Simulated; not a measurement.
# CrRb2F6O, r2SCAN: a self-consistent calculation at fixed positions

Program: an electronic-structure code (development build), plane waves with its own PAW datasets. The cell is a crystal's, with a point defect. It was generated, and needn't be a real material.

## Input

Lengths are in Å, energies in eV and positions fractional. Keys for the starting density, mixing and convergence are left out.

```yaml
crystal:
  lattice:
    - [0.00217, 4.539089, 4.261179]
    - [4.311627, 0.009034, 4.254315]
    - [4.38347, 4.604067, -0.062808]
  atoms:
    - { symbol: Cr, position: [0.998648, 0.999299, 0.010672] }
    - { symbol: Rb, position: [0.238199, 0.260192, 0.252759] }
    - { symbol: Rb, position: [0.761048, 0.749933, 0.750952] }
    - { symbol: F, position: [0.79012, 0.218052, 0.205557] }
    - { symbol: F, position: [0.206883, 0.791059, 0.19873] }
    - { symbol: F, position: [0.205479, 0.794839, 0.80088] }
    - { symbol: F, position: [0.797023, 0.201855, 0.803443] }
    - { symbol: F, position: [0.200734, 0.204878, 0.796549] }
    - { symbol: F, position: [0.789811, 0.803976, 0.216158] }
    - { symbol: O, position: [0.582801, 0.508586, 0.499301] }
kpoints:
  mp_grid: { grid: [4, 4, 4], shift: [0.0, 0.0, 0.0] }
magnetization:
  spin_polarized: false
scf:
  occupations: { method: tetrahedron }
  lower_state_search: "off"
hamiltonian:
  pseudopotentials: { kind: paw }
  xc: r2scan
basis:
  ecutwfc: 500
```

## Result

- Free energy: -15366.5029 eV per cell, -1536.6503 eV per atom (its zero depends on the PAW datasets)
- Valence electrons: 80
- k-points at the start of the run: 36
- Spin: not polarised

Electrons near each atom are the smooth valence density's integral over a sphere (radii in Å: Cr 1.40, Rb 1.40, F 0.96, O 0.95). The spheres may overlap, only waves up to 11 Å⁻¹ are summed, and the values aren't ionic charges.

| Atom | Electrons |
|---|---|
| Cr 1 | 15.86 |
| Rb 2 | 7.44 |
| Rb 3 | 7.44 |
| F 4 | 6.72 |
| F 5 | 6.73 |
| F 6 | 6.72 |
| F 7 | 6.71 |
| F 8 | 6.75 |
| F 9 | 6.74 |
| O 10 | 5.20 |

Long-wave Fourier components of the smooth valence density, as its integral over the cell times exp(-iG·r), in electrons:

| h k l | d, Å | Re | Im |
|---|---|---|---|
| 0 0 1 | 5.153 | 17.3 | -0.98 |
| 1 0 0 | 5.056 | 18.3 | 2.91 |
| 1 1 1 | 5.054 | 18.5 | 2.03 |
| 0 1 0 | 5.041 | 16.2 | 0.16 |
| 1 0 1 | 4.566 | 18.5 | -3.15 |
| 0 1 1 | 4.346 | 18.6 | -0.42 |
| 1 1 0 | 4.288 | 18.3 | -2.59 |
| 1 1 2 | 3.174 | 14.9 | -4.20 |
| 0 1 -1 | 3.146 | 15.2 | -0.40 |
| 1 -1 0 | 3.122 | 13.9 | -1.20 |
| 2 1 1 | 3.107 | 13.0 | -4.89 |
| 1 0 -1 | 3.077 | 13.9 | -2.45 |
| 1 2 1 | 3.028 | 13.9 | -1.93 |
| 1 0 2 | 2.751 | 1.79 | 0.97 |

This state isn't known to be the ground state.
